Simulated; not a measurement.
# GeNI3, r2SCAN: a self-consistent calculation at fixed positions

Program: an electronic-structure code (development build), plane waves with its own PAW datasets. The cell is a known structure type with other elements put in, at an estimated volume. It was generated, and needn't be a real material.

## Input

Lengths are in Å, energies in eV and positions fractional. Keys for the starting density, mixing and convergence are left out.

```yaml
crystal:
  lattice:
    - [5.551298, 0.0, 0.0]
    - [0.0, 5.551298, 0.0]
    - [0.0, 0.0, 5.551298]
  atoms:
    - { symbol: Ge, position: [0.0, 0.0, 0.0] }
    - { symbol: "N", position: [0.5, 0.5, 0.5] }
    - { symbol: I, position: [0.5, 0.0, 0.0] }
    - { symbol: I, position: [0.0, 0.5, 0.0] }
    - { symbol: I, position: [0.0, 0.0, 0.5] }
kpoints:
  mp_grid: { grid: [3, 3, 3], shift: [0.5, 0.5, 0.5] }
magnetization:
  spin_polarized: false
scf:
  occupations: { method: methfessel_paxton, width: 0.0415 }
  lower_state_search: "off"
hamiltonian:
  pseudopotentials: { kind: paw }
  xc: r2scan
basis:
  ecutwfc: 500
```

## Result

- Free energy: -27263.4584 eV per cell, -5452.6917 eV per atom (its zero depends on the PAW datasets)
- Energy extrapolated to zero smearing: -27263.4562 eV per cell
- Valence electrons: 70
- k-points at the start of the run: 4
- Spin: not polarised

Electrons near each atom are the smooth valence density's integral over a sphere (radii in Å: Ge 1.40, N 1.02, I 1.40). The spheres may overlap, only waves up to 11 Å⁻¹ are summed, and the values aren't ionic charges.

| Atom | Electrons |
|---|---|
| Ge 1 | 12.69 |
| N 2 | 4.01 |
| I 3 | 15.05 |
| I 4 | 15.05 |
| I 5 | 15.05 |

Long-wave Fourier components of the smooth valence density, as its integral over the cell times exp(-iG·r), in electrons:

| h k l | d, Å | Re | Im |
|---|---|---|---|
| 0 0 1 | 5.551 | 21.8 | 0.00 |
| 0 1 0 | 5.551 | 21.8 | 0.00 |
| 1 0 0 | 5.551 | 21.8 | 0.00 |
| 0 1 1 | 3.925 | 2.34 | 0.00 |
| 0 1 -1 | 3.925 | 2.34 | 0.00 |
| 1 0 1 | 3.925 | 2.34 | 0.00 |
| 1 0 -1 | 3.925 | 2.34 | 0.00 |
| 1 1 0 | 3.925 | 2.34 | 0.00 |
| 1 -1 0 | 3.925 | 2.34 | 0.00 |
| 1 1 1 | 3.205 | -25.4 | 0.00 |
| 1 1 -1 | 3.205 | -25.4 | 0.00 |
| 1 -1 1 | 3.205 | -25.4 | 0.00 |
| 1 -1 -1 | 3.205 | -25.4 | 0.00 |
| 0 0 2 | 2.776 | 40.3 | 0.00 |

This state isn't known to be the ground state.
